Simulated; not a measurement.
# Zr6In2, a composed functional: a self-consistent calculation at fixed positions

Program: an electronic-structure code (development build), plane waves with its own PAW datasets. The cell is strained, with displaced atoms. It was generated, and needn't be a real material.

## Input

Lengths are in Å, energies in eV and positions fractional. Keys for the starting density, mixing and convergence are left out.

```yaml
crystal:
  lattice:
    - [4.568028, -0.017577, -4.494475]
    - [0.003737, 4.528946, 0.021314]
    - [4.563562, 0.025051, 4.490009]
  atoms:
    - { symbol: Zr, position: [0.263763, 0.493346, 0.76418] }
    - { symbol: Zr, position: [0.741508, 0.496414, 0.252166] }
    - { symbol: Zr, position: [0.998423, 0.998888, 0.500258] }
    - { symbol: Zr, position: [0.492718, 0.002586, 0.001959] }
    - { symbol: Zr, position: [0.259842, 0.501014, 0.233306] }
    - { symbol: Zr, position: [0.748386, 0.511225, 0.756202] }
    - { symbol: In, position: [0.003554, 0.988632, 0.000886] }
    - { symbol: In, position: [0.491946, 0.011752, 0.490291] }
kpoints:
  mp_grid: { grid: [3, 4, 3], shift: [0.0, 0.0, 0.5] }
magnetization:
  spin_polarized: false
scf:
  occupations: { method: fermi_dirac, width: 0.122 }
  lower_state_search: "off"
hamiltonian:
  pseudopotentials: { kind: paw }
  xc: { exchange: { rpbe: 0.7, slater: 0.3 }, correlation: pbesol }
basis:
  ecutwfc: 420
```

## Result

- Free energy: -36014.8008 eV per cell, -4501.8501 eV per atom (its zero depends on the PAW datasets)
- Energy extrapolated to zero smearing: -36014.6118 eV per cell
- Valence electrons: 98
- k-points at the start of the run: 19
- Spin: not polarised

Electrons near each atom are the smooth valence density's integral over a sphere (radii in Å: Zr 1.40, In 1.40). The spheres may overlap, only waves up to 11 Å⁻¹ are summed, and the values aren't ionic charges.

| Atom | Electrons |
|---|---|
| Zr 1 | 10.04 |
| Zr 2 | 10.02 |
| Zr 3 | 9.97 |
| Zr 4 | 10.08 |
| Zr 5 | 10.06 |
| Zr 6 | 10.01 |
| In 7 | 11.62 |
| In 8 | 11.62 |

Long-wave Fourier components of the smooth valence density, as its integral over the cell times exp(-iG·r), in electrons:

| h k l | d, Å | Re | Im |
|---|---|---|---|
| 1 0 0 | 6.407 | -2.14 | -1.15 |
| 0 0 1 | 6.401 | 2.25 | -0.86 |
| 1 0 1 | 4.566 | 2.67 | -0.83 |
| 0 1 0 | 4.529 | 2.84 | 0.00 |
| 1 0 -1 | 4.492 | 2.78 | -2.49 |
| 0 1 1 | 3.711 | -1.96 | 0.48 |
| 1 -1 0 | 3.708 | 2.21 | -2.42 |
| 1 1 0 | 3.689 | 0.91 | 0.58 |
| 0 1 -1 | 3.683 | -1.20 | 1.77 |
| 1 1 1 | 3.218 | 3.49 | 0.51 |
| 1 -1 1 | 3.213 | 3.44 | 2.22 |
| 1 -1 -1 | 3.204 | 3.56 | -0.39 |
| 2 0 0 | 3.204 | 3.56 | 2.26 |
| 0 0 2 | 3.200 | 3.68 | 1.18 |

This state isn't known to be the ground state.
